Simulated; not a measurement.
# K4Sb4, r2SCAN: a self-consistent calculation at fixed positions

Program: an electronic-structure code (development build), plane waves with its own PAW datasets. The cell is a known structure type with other elements put in, then strained and with its atoms displaced. It was generated, and needn't be a real material.

## Input

Lengths are in Å, energies in eV and positions fractional. Keys for the starting density, mixing and convergence are left out.

```yaml
crystal:
  lattice:
    - [5.599102, 4.48113, 0.123989]
    - [5.52271, -4.384926, -0.017636]
    - [-0.063975, -0.107287, -6.383435]
  atoms:
    - { symbol: K, position: [0.728446, 0.96945, 0.655159] }
    - { symbol: K, position: [0.279695, 0.066897, 0.260307] }
    - { symbol: K, position: [0.993371, 0.773343, 0.317361] }
    - { symbol: K, position: [0.995843, 0.308508, 0.751798] }
    - { symbol: Sb, position: [0.482308, 0.457147, 0.975326] }
    - { symbol: Sb, position: [0.524904, 0.52906, 0.439115] }
    - { symbol: Sb, position: [0.238887, 0.768928, 0.752052] }
    - { symbol: Sb, position: [0.727075, 0.274565, 0.199627] }
kpoints:
  mp_grid: { grid: [3, 3, 3], shift: [0.5, 0.5, 0.5] }
magnetization:
  spin_polarized: false
scf:
  occupations: { method: fermi_dirac, width: 0.1153 }
  lower_state_search: "off"
hamiltonian:
  pseudopotentials: { kind: paw }
  xc: r2scan
basis:
  ecutwfc: 500
```

## Result

- Free energy: -32166.1542 eV per cell, -4020.7693 eV per atom (its zero depends on the PAW datasets)
- Energy extrapolated to zero smearing: -32166.0406 eV per cell
- Valence electrons: 96
- k-points at the start of the run: 14
- Spin: not polarised

Electrons near each atom are the smooth valence density's integral over a sphere (radii in Å: K 1.40, Sb 1.40). The spheres may overlap, only waves up to 11 Å⁻¹ are summed, and the values aren't ionic charges.

| Atom | Electrons |
|---|---|
| K 1 | 7.82 |
| K 2 | 7.81 |
| K 3 | 7.84 |
| K 4 | 7.82 |
| Sb 5 | 13.29 |
| Sb 6 | 13.16 |
| Sb 7 | 13.11 |
| Sb 8 | 13.45 |

Long-wave Fourier components of the smooth valence density, as the integral over the cell of the density times exp(-iG·r), in electrons:

| h k l | d, Å | Re | Im |
|---|---|---|---|
| 1 0 0 | 6.987 | -14.5 | 0.92 |
| 0 1 0 | 6.874 | -13.5 | -2.24 |
| 0 0 1 | 6.380 | -2.72 | -2.76 |
| 1 1 0 | 5.559 | 40.8 | 0.96 |
| 1 0 -1 | 4.802 | -15.3 | -9.20 |
| 0 1 1 | 4.708 | -18.5 | -10.3 |
| 0 1 -1 | 4.645 | 7.65 | -13.7 |
| 1 0 1 | 4.625 | 8.61 | 3.09 |
| 1 -1 0 | 4.431 | 0.99 | -7.34 |
| 1 1 -1 | 4.232 | 5.20 | 4.50 |
| 1 1 1 | 4.152 | 5.05 | -0.69 |
| 1 -1 -1 | 3.696 | 18.0 | 4.09 |
| 1 -1 1 | 3.585 | -24.6 | -10.5 |
| 2 0 0 | 3.494 | 0.24 | -3.75 |

This state isn't known to be the ground state.
